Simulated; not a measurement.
# Sr2F2Cd2S4, a composed functional: a self-consistent calculation at fixed positions

Program: an electronic-structure code (development build), plane waves with its own PAW datasets. The cell is a known structure type with other elements put in, at an estimated volume. It was generated, and needn't be a real material.

## Input

Lengths are in Å, energies in eV and positions fractional. Keys for the starting density, mixing and convergence are left out.

```yaml
crystal:
  lattice:
    - [4.042044, 0.0, 0.0]
    - [0.0, 4.042044, 0.0]
    - [0.0, 0.0, 13.688843]
  atoms:
    - { symbol: Sr, position: [0.25, 0.25, 0.1025] }
    - { symbol: Sr, position: [0.75, 0.75, 0.8975] }
    - { symbol: F, position: [0.75, 0.25, 0.0] }
    - { symbol: F, position: [0.25, 0.75, 0.0] }
    - { symbol: Cd, position: [0.25, 0.25, 0.6286] }
    - { symbol: Cd, position: [0.75, 0.75, 0.3714] }
    - { symbol: S, position: [0.25, 0.25, 0.379] }
    - { symbol: S, position: [0.75, 0.75, 0.621] }
    - { symbol: S, position: [0.25, 0.25, 0.811] }
    - { symbol: S, position: [0.75, 0.75, 0.189] }
kpoints:
  mp_grid: { grid: [5, 5, 2], shift: [0.5, 0.5, 0.0] }
magnetization:
  spin_polarized: false
scf:
  occupations: { method: fermi_dirac, width: 0.0322 }
  lower_state_search: "off"
hamiltonian:
  pseudopotentials: { kind: paw }
  xc: { exchange: { rpbe: 0.65, slater: 0.35 }, correlation: lda }
basis:
  ecutwfc: 420
```

## Result

- Free energy: -28825.0894 eV per cell, -2882.5089 eV per atom (its zero depends on the PAW datasets)
- Energy extrapolated to zero smearing: -28825.0583 eV per cell
- Valence electrons: 98
- k-points at the start of the run: 12
- Spin: not polarised

Electrons near each atom are the smooth valence density's integral over a sphere (radii in Å: Sr 1.40, F 0.96, Cd 1.40, S 1.32). The spheres may overlap, only waves up to 11 Å⁻¹ are summed, and the values aren't ionic charges.

| Atom | Electrons |
|---|---|
| Sr 1 | 8.06 |
| Sr 2 | 8.06 |
| F 3 | 6.75 |
| F 4 | 6.75 |
| Cd 5 | 18.55 |
| Cd 6 | 18.55 |
| S 7 | 5.10 |
| S 8 | 5.10 |
| S 9 | 5.26 |
| S 10 | 5.26 |

Long-wave Fourier components of the smooth valence density, as its integral over the cell times exp(-iG·r), in electrons:

| h k l | d, Å | Re | Im |
|---|---|---|---|
| 0 0 1 | 13.689 | -1.94 | 0.00 |
| 0 0 2 | 6.844 | 9.42 | 0.00 |
| 0 0 3 | 4.563 | 30.4 | 0.00 |
| 0 1 1 | 3.877 | 17.0 | 0.00 |
| 0 1 -1 | 3.877 | -17.0 | 0.00 |
| 1 0 1 | 3.877 | 17.0 | 0.00 |
| 1 0 -1 | 3.877 | -17.0 | 0.00 |
| 0 1 2 | 3.480 | -28.6 | 0.00 |
| 0 1 -2 | 3.480 | 28.6 | 0.00 |
| 1 0 2 | 3.480 | -28.6 | 0.00 |
| 1 0 -2 | 3.480 | 28.6 | 0.00 |
| 0 0 4 | 3.422 | -32.3 | 0.00 |
| 0 1 3 | 3.026 | 2.61 | 0.00 |
| 0 1 -3 | 3.026 | -2.61 | 0.00 |

This state isn't known to be the ground state.
